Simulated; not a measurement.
# CaAuBi, a composed functional: a self-consistent calculation at fixed positions

Program: an electronic-structure code (development build), plane waves with its own PAW datasets. The cell is strained, with displaced atoms. It was generated, and needn't be a real material.

## Input

Lengths are in Å, energies in eV and positions fractional. Keys for the starting density, mixing and convergence are left out.

```yaml
crystal:
  lattice:
    - [0.000306, 3.439523, 3.439918]
    - [3.440335, -0.001358, 3.441581]
    - [3.438338, 3.439189, 0.000639]
  atoms:
    - { symbol: Ca, position: [0.907251, 0.002132, 0.065219] }
    - { symbol: Au, position: [0.263099, 0.239174, 0.229813] }
    - { symbol: Bi, position: [0.526727, 0.470876, 0.538037] }
kpoints:
  mp_grid: { grid: [3, 3, 3], shift: [0, 0, 0] }
magnetization:
  spin_polarized: false
scf:
  occupations: { method: fermi_dirac, width: 0.0204 }
hamiltonian:
  pseudopotentials: { kind: paw }
  xc: { exchange: pbe, correlation: pbe, exx: { coeff: 0.191 } }
basis:
  ecutwfc: 420
```

## Result

The hybrid ran on the mesh above. Its free energy and density were then corrected to a 5×5×5 mesh, by adding the change that a PBE run showed between the two meshes.

- Free energy: -27365.5733 eV per cell, -9121.8578 eV per atom (its zero depends on the PAW datasets)
- Valence electrons: 44
- k-points at the start of the run: 14
- Spin: not polarised

Electrons near each atom are the smooth valence density's integral over a sphere (radii in Å: Ca 1.40, Au 1.40, Bi 1.40). The spheres may overlap, only waves up to 11 Å⁻¹ are summed, and the values aren't ionic charges.

| Atom | Electrons |
|---|---|
| Ca 1 | 8.55 |
| Au 2 | 17.97 |
| Bi 3 | 12.95 |

Long-wave Fourier components of the smooth valence density, as the integral over the cell of the density times exp(-iG·r), in electrons:

| h k l | d, Å | Re | Im |
|---|---|---|---|
| 0 1 0 | 3.974 | -2.19 | -16.2 |
| 1 1 1 | 3.972 | -4.76 | 17.6 |
| 1 0 0 | 3.971 | -5.58 | -8.81 |
| 0 0 1 | 3.971 | -1.81 | -14.5 |
| 1 1 0 | 3.440 | 1.19 | 3.68 |
| 1 0 1 | 3.440 | 1.35 | -3.10 |
| 0 1 1 | 3.439 | 1.87 | -5.62 |
| 1 2 1 | 2.433 | 19.8 | 2.12 |
| 0 1 -1 | 2.433 | 19.1 | 3.66 |
| 1 -1 0 | 2.433 | 18.7 | -0.91 |
| 2 1 1 | 2.432 | 18.2 | 1.08 |
| 1 1 2 | 2.432 | 19.0 | -1.56 |
| 1 0 -1 | 2.432 | 17.7 | 2.26 |
| 1 2 0 | 2.075 | -1.66 | 8.50 |

This state isn't known to be the ground state.
